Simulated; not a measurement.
# Th2Mg4, PBE with spin-orbit coupling: a self-consistent calculation at fixed positions

Program: an electronic-structure code (development build), plane waves with its own PAW datasets. The cell matches entry 2310956 of the Crystallography Open Database, at 0.995 times its volume per atom.

## Input

Lengths are in Å, energies in eV and positions fractional. Keys for the starting density, mixing and convergence are left out.

```yaml
crystal:
  lattice:
    - [0.0, 4.277984, 4.277984]
    - [4.277984, 0.0, 4.277984]
    - [4.277984, 4.277984, 0.0]
  atoms:
    - { symbol: Th, position: [0.0, 0.0, 0.0] }
    - { symbol: Th, position: [0.25, 0.25, 0.25] }
    - { symbol: Mg, position: [0.625, 0.625, 0.625] }
    - { symbol: Mg, position: [0.125, 0.625, 0.625] }
    - { symbol: Mg, position: [0.625, 0.625, 0.125] }
    - { symbol: Mg, position: [0.625, 0.125, 0.625] }
kpoints:
  mp_grid: { grid: [4, 4, 4], shift: [0.0, 0.0, 0.0] }
magnetization:
  noncollinear: true
  spin_orbit: true
scf:
  occupations: { method: fermi_dirac }
hamiltonian:
  pseudopotentials: { kind: paw_fr }
  xc: pbe
basis:
  ecutwfc: 420
```

## Result

- Free energy: -34309.3638 eV per cell, -5718.2273 eV per atom (its zero depends on the PAW datasets)
- Energy extrapolated to zero smearing: -34309.2760 eV per cell
- Valence electrons: 64
- k-points at the start of the run: 8
- Spin: spinor wavefunctions, with every site's spin moment under 0.01 μB

Electrons near each atom are the smooth valence density's integral over a sphere (radii in Å: Th 1.40, Mg 1.40). The spheres may overlap, only waves up to 11 Å⁻¹ are summed, and the values aren't ionic charges.

| Atom | Electrons |
|---|---|
| Th 1 | 8.49 |
| Th 2 | 8.49 |
| Mg 3 | 9.00 |
| Mg 4 | 9.00 |
| Mg 5 | 9.00 |
| Mg 6 | 9.00 |

Long-wave Fourier components of the smooth valence density, as its integral over the cell times exp(-iG·r), in electrons:

| h k l | d, Å | Re | Im |
|---|---|---|---|
| 0 0 1 | 4.940 | -4.50 | 4.50 |
| 0 1 0 | 4.940 | -4.50 | 4.50 |
| 1 0 0 | 4.940 | -4.50 | 4.50 |
| 1 1 1 | 4.940 | -4.50 | -4.50 |
| 0 1 -1 | 3.025 | 7.49 | 0.00 |
| 1 0 -1 | 3.025 | 7.49 | 0.00 |
| 1 1 2 | 3.025 | 7.49 | 0.00 |
| 1 2 1 | 3.025 | 7.49 | 0.00 |
| 1 -1 0 | 3.025 | 7.49 | 0.00 |
| 2 1 1 | 3.025 | 7.49 | 0.00 |
| 0 1 2 | 2.580 | 12.0 | 12.0 |
| 0 2 1 | 2.580 | 12.0 | 12.0 |
| 1 0 2 | 2.580 | 12.0 | 12.0 |
| 1 1 -1 | 2.580 | 12.0 | -12.0 |

This state isn't known to be the ground state.
